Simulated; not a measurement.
# Ca2Ir2O6, BLYP: a self-consistent calculation at fixed positions

Program: an electronic-structure code (development build), plane waves with its own PAW datasets. The cell matches entry 9010354 of the Crystallography Open Database, at 0.993 times its volume per atom.

## Input

Lengths are in Å, energies in eV and positions fractional. Keys for the starting density, mixing and convergence are left out.

```yaml
crystal:
  lattice:
    - [1.56360748, 4.92633229, 0.0]
    - [1.56360748, -4.92633229, 0.0]
    - [0.0, 0.0, -7.27817847]
  atoms:
    - { symbol: Ca, position: [0.25019, 0.74981, 0.75] }
    - { symbol: Ca, position: [0.74981, 0.25019, 0.25] }
    - { symbol: Ir, position: [0.0, 0.0, 0.0] }
    - { symbol: Ir, position: [0.0, 0.0, 0.5] }
    - { symbol: O, position: [0.92541, 0.07459, 0.75] }
    - { symbol: O, position: [0.07459, 0.92541, 0.25] }
    - { symbol: O, position: [0.62692, 0.37308, 0.94936] }
    - { symbol: O, position: [0.37308, 0.62692, 0.44936] }
    - { symbol: O, position: [0.37308, 0.62692, 0.05064] }
    - { symbol: O, position: [0.62692, 0.37308, 0.55064] }
kpoints:
  mp_grid: { grid: [6, 6, 3], shift: [0.0, 0.0, 0.0] }
magnetization:
  spin_polarized: false
scf:
  occupations: { method: gaussian, width: 0.1072 }
  lower_state_search: "off"
hamiltonian:
  pseudopotentials: { kind: paw }
  xc: blyp
basis:
  ecutwfc: 420
```

## Result

- Free energy: -30985.7244 eV per cell, -3098.5724 eV per atom (its zero depends on the PAW datasets)
- Energy extrapolated to zero smearing: -30985.6998 eV per cell
- Valence electrons: 90
- k-points at the start of the run: 26
- Spin: not polarised

Electrons near each atom are the smooth valence density's integral over a sphere (radii in Å: Ca 1.40, Ir 1.40, O 0.95). The spheres may overlap, only waves up to 11 Å⁻¹ are summed, and the values aren't ionic charges.

| Atom | Electrons |
|---|---|
| Ca 1 | 8.64 |
| Ca 2 | 8.64 |
| Ir 3 | 16.50 |
| Ir 4 | 16.50 |
| O 5 | 5.80 |
| O 6 | 5.80 |
| O 7 | 5.73 |
| O 8 | 5.73 |
| O 9 | 5.73 |
| O 10 | 5.73 |

Long-wave Fourier components of the smooth valence density, as its integral over the cell times exp(-iG·r), in electrons:

| h k l | d, Å | Re | Im |
|---|---|---|---|
| 1 -1 0 | 4.926 | 17.5 | 0.00 |
| 1 -1 1 | 4.080 | -1.85 | 0.00 |
| 1 -1 -1 | 4.080 | 1.85 | 0.00 |
| 0 0 2 | 3.639 | 15.9 | 0.00 |
| 1 0 0 | 2.981 | 14.9 | 0.00 |
| 0 1 0 | 2.981 | 14.9 | 0.00 |
| 1 -1 2 | 2.927 | 24.5 | 0.00 |
| 1 -1 -2 | 2.927 | 24.5 | 0.00 |
| 0 1 1 | 2.758 | -2.86 | 0.00 |
| 0 1 -1 | 2.758 | 2.86 | 0.00 |
| 1 0 1 | 2.758 | 2.86 | 0.00 |
| 1 0 -1 | 2.758 | -2.86 | 0.00 |
| 2 -2 0 | 2.463 | 7.24 | 0.00 |
| 2 -2 1 | 2.333 | -7.03 | 0.00 |

This state isn't known to be the ground state.
